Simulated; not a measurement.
# OCSiH5, B3LYP: a self-consistent calculation at fixed positions

Program: an electronic-structure code (development build), plane waves with its own PAW datasets. The system is an isolated atom, molecule or cluster in a periodic box.

## Input

Lengths are in Å, energies in eV and positions fractional. Keys for the starting density, mixing and convergence are left out.

```yaml
crystal:
  lattice:
    - [11.278637, 0.0, 0.0]
    - [0.0, 13.402194, 0.0]
    - [0.0, 0.0, 13.506667]
  atoms:
    - { symbol: O, position: [0.424113681, 0.484532727, 0.537708782] }
    - { symbol: C, position: [0.510158439, 0.426373956, 0.586979481] }
    - { symbol: Si, position: [0.503654592, 0.540793466, 0.438634916], spin: 1.0 }
    - { symbol: H, position: [0.456978462, 0.38936335, 0.647545729] }
    - { symbol: H, position: [0.540429924, 0.36280986, 0.535000039] }
    - { symbol: H, position: [0.575886319, 0.466102254, 0.617977383] }
    - { symbol: H, position: [0.44949538, 0.63719014, 0.413715818] }
    - { symbol: H, position: [0.498776895, 0.484885052, 0.352454271] }
kpoints:
  mp_grid: { grid: [1, 1, 1], shift: [0, 0, 0] }
magnetization:
  spin_polarized: true
scf:
  occupations: { method: gaussian, width: 0.0145 }
hamiltonian:
  pseudopotentials: { kind: paw }
  xc: b3lyp
basis:
  ecutwfc: 420
```

## Result

- Free energy: -1540.2669 eV per cell, -192.5334 eV per atom (its zero depends on the PAW datasets)
- Valence electrons: 19
- k-points at the start of the run: 1
- Spin: collinear
- Total spin moment of the cell: about 1.0 μB

Electrons near each atom are the smooth valence density's integral over a sphere (radii in Å: O 0.95, C 1.06, Si 1.40, H 0.66). The spheres may overlap, only waves up to 11 Å⁻¹ are summed, and the values aren't ionic charges. The spin moments are the program's own, from other spheres that don't overlap.

| Atom | Electrons | Spin moment, μB |
|---|---|---|
| O 1 | 5.88 | 0.05 |
| C 2 | 4.78 | 0.00 |
| Si 3 | 4.04 | 0.05 |
| H 4 | 0.85 | 0.00 |
| H 5 | 0.82 | 0.00 |
| H 6 | 1.01 | 0.00 |
| H 7 | 0.74 | 0.02 |
| H 8 | 0.79 | 0.03 |

Long-wave Fourier components of the smooth valence density, as its integral over the cell times exp(-iG·r), in electrons:

| h k l | d, Å | Re | Im |
|---|---|---|---|
| 0 0 1 | 13.507 | -16.2 | 2.38 |
| 0 1 0 | 13.402 | -16.9 | -2.26 |
| 1 0 0 | 11.279 | -17.3 | -2.38 |
| 0 1 1 | 9.514 | 16.9 | -0.33 |
| 0 1 -1 | 9.514 | 12.1 | 3.93 |
| 1 0 1 | 8.657 | 15.0 | 0.14 |
| 1 0 -1 | 8.657 | 14.4 | 4.41 |
| 1 1 0 | 8.630 | 15.5 | 4.42 |
| 1 -1 0 | 8.630 | 15.2 | 0.15 |
| 1 1 1 | 7.272 | -15.8 | -2.15 |
| 1 1 -1 | 7.272 | -10.7 | -5.67 |
| 1 -1 1 | 7.272 | -11.0 | 1.52 |
| 1 -1 -1 | 7.272 | -14.9 | -2.54 |
| 0 0 2 | 6.753 | 9.75 | -4.14 |

This state isn't known to be the ground state.
